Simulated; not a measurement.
# Ag2Cu2Se4, PBE +U with spin-orbit coupling: a self-consistent calculation at fixed positions

Program: an electronic-structure code (development build), plane waves with its own PAW datasets. The cell is a known structure type with other elements put in, at an estimated volume. It was generated, and needn't be a real material.

## Input

Lengths are in Å, energies in eV and positions fractional. Keys for the starting density, mixing and convergence are left out.

```yaml
crystal:
  lattice:
    - [0.0, 5.808576, 0.0]
    - [5.808576, 0.0, 0.0]
    - [2.904288, 2.904288, -5.274839]
  atoms:
    - { symbol: Ag, position: [0.0, 0.0, 0.0] }
    - { symbol: Ag, position: [0.75, 0.25, 0.5] }
    - { symbol: Cu, position: [0.5, 0.5, 0.0], spin: 1, spin_axis: [0.43443, 0.43443, -0.78902] }
    - { symbol: Cu, position: [0.25, 0.75, 0.5], spin: 1, spin_axis: [0.43443, 0.43443, -0.78902] }
    - { symbol: Se, position: [0.375, 0.4133, 0.75] }
    - { symbol: Se, position: [0.5867, 0.125, 0.25] }
    - { symbol: Se, position: [0.875, 0.8367, 0.75] }
    - { symbol: Se, position: [0.1633, 0.625, 0.25] }
kpoints:
  mp_grid: { grid: [4, 4, 4], shift: [0.0, 0.0, 0.0] }
magnetization:
  noncollinear: true
  spin_orbit: true
scf:
  occupations: { method: fermi_dirac }
hamiltonian:
  pseudopotentials: { kind: paw_fr }
  xc: pbe
  hubbard:
    projectors: all-electron-ortho-atomic
    sites: [{ species: Cu, l: d, u_eff: 5.18 }]
basis:
  ecutwfc: 420
```

## Result

- Free energy: -50312.5568 eV per cell, -6289.0696 eV per atom (its zero depends on the PAW datasets)
- Energy extrapolated to zero smearing: -50312.4642 eV per cell
- Valence electrons: 140
- k-points at the start of the run: 36
- Spin: spinor wavefunctions, with every site's spin moment under 0.01 μB

Electrons near each atom are the smooth valence density's integral over a sphere (radii in Å: Ag 1.40, Cu 1.40, Se 1.40). The spheres may overlap, only waves up to 11 Å⁻¹ are summed, and the values aren't ionic charges.

| Atom | Electrons |
|---|---|
| Ag 1 | 18.07 |
| Ag 2 | 18.07 |
| Cu 3 | 18.88 |
| Cu 4 | 18.88 |
| Se 5 | 15.07 |
| Se 6 | 15.07 |
| Se 7 | 15.07 |
| Se 8 | 15.07 |

Eigenvalues of the Hubbard occupation matrices (spin and orbital together):

- Cu 3 3d: 0.96 0.96 0.97 0.97 0.97 0.97 0.99 0.99 0.99 0.99
- Cu 4 3d: 0.96 0.96 0.97 0.97 0.97 0.97 0.99 0.99 0.99 0.99

Long-wave Fourier components of the smooth valence density, as its integral over the cell times exp(-iG·r), in electrons:

| h k l | d, Å | Re | Im |
|---|---|---|---|
| 0 1 0 | 5.088 | -5.54 | 5.54 |
| 0 1 1 | 5.088 | -5.54 | -5.54 |
| 1 0 0 | 5.088 | -5.54 | -5.54 |
| 1 0 1 | 5.088 | -5.54 | 5.54 |
| 1 1 0 | 3.241 | 56.6 | 44.1 |
| 1 1 2 | 3.241 | 56.6 | -44.1 |
| 1 -1 1 | 3.241 | 56.6 | 44.1 |
| 1 -1 -1 | 3.241 | 56.6 | -44.1 |
| 0 1 2 | 3.008 | 1.70 | -1.70 |
| 0 1 -1 | 3.008 | 1.70 | 1.70 |
| 1 0 2 | 3.008 | 1.70 | 1.70 |
| 1 0 -1 | 3.008 | 1.70 | -1.70 |
| 0 2 1 | 2.904 | 13.2 | 0.00 |
| 2 0 1 | 2.904 | 13.2 | 0.00 |

This state isn't known to be the ground state.
